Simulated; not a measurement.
# Cs2PtCl6, r2SCAN: a self-consistent calculation at fixed positions

Program: an electronic-structure code (development build), plane waves with its own PAW datasets. The cell matches entry 1010402 of the Crystallography Open Database, at 0.962 times its volume per atom.

## Input

Lengths are in Å, energies in eV and positions fractional. Keys for the starting density, mixing and convergence are left out.

```yaml
crystal:
  lattice:
    - [0.0, 5.0271549, 5.0271549]
    - [5.0271549, 0.0, 5.0271549]
    - [5.0271549, 5.0271549, 0.0]
  atoms:
    - { symbol: Cs, position: [0.25, 0.25, 0.25] }
    - { symbol: Cs, position: [0.75, 0.75, 0.75] }
    - { symbol: Pt, position: [0.0, 0.0, 0.0] }
    - { symbol: Cl, position: [0.76, 0.24, 0.24] }
    - { symbol: Cl, position: [0.24, 0.76, 0.24] }
    - { symbol: Cl, position: [0.24, 0.76, 0.76] }
    - { symbol: Cl, position: [0.76, 0.24, 0.76] }
    - { symbol: Cl, position: [0.24, 0.24, 0.76] }
    - { symbol: Cl, position: [0.76, 0.76, 0.24] }
kpoints:
  mp_grid: { grid: [3, 3, 3], shift: [0.0, 0.0, 0.0] }
magnetization:
  spin_polarized: false
scf:
  occupations: { method: fermi_dirac }
  lower_state_search: "off"
hamiltonian:
  pseudopotentials: { kind: paw }
  xc: r2scan
basis:
  ecutwfc: 500
```

## Result

- Free energy: -30423.1467 eV per cell, -3380.3496 eV per atom (its zero depends on the PAW datasets)
- Energy extrapolated to zero smearing: -30423.1467 eV per cell
- Valence electrons: 78
- k-points at the start of the run: 4
- Spin: not polarised

Electrons near each atom are the smooth valence density's integral over a sphere (radii in Å: Cs 1.40, Pt 1.40, Cl 1.28). The spheres may overlap, only waves up to 11 Å⁻¹ are summed, and the values aren't ionic charges.

| Atom | Electrons |
|---|---|
| Cs 1 | 6.70 |
| Cs 2 | 6.70 |
| Pt 3 | 16.85 |
| Cl 4 | 6.19 |
| Cl 5 | 6.19 |
| Cl 6 | 6.19 |
| Cl 7 | 6.19 |
| Cl 8 | 6.19 |
| Cl 9 | 6.19 |

Long-wave Fourier components of the smooth valence density, as its integral over the cell times exp(-iG·r), in electrons:

| h k l | d, Å | Re | Im |
|---|---|---|---|
| 0 0 1 | 5.805 | 17.6 | 0.00 |
| 0 1 0 | 5.805 | 17.6 | 0.00 |
| 1 0 0 | 5.805 | 17.6 | 0.00 |
| 1 1 1 | 5.805 | 17.6 | 0.00 |
| 0 1 1 | 5.027 | 13.9 | 0.00 |
| 1 0 1 | 5.027 | 13.9 | 0.00 |
| 1 1 0 | 5.027 | 13.9 | 0.00 |
| 0 1 -1 | 3.555 | 11.6 | 0.00 |
| 1 0 -1 | 3.555 | 11.6 | 0.00 |
| 1 1 2 | 3.555 | 11.6 | 0.00 |
| 1 2 1 | 3.555 | 11.6 | 0.00 |
| 1 -1 0 | 3.555 | 11.6 | 0.00 |
| 2 1 1 | 3.555 | 11.6 | 0.00 |
| 0 1 2 | 3.031 | 10.4 | 0.00 |

This state isn't known to be the ground state.
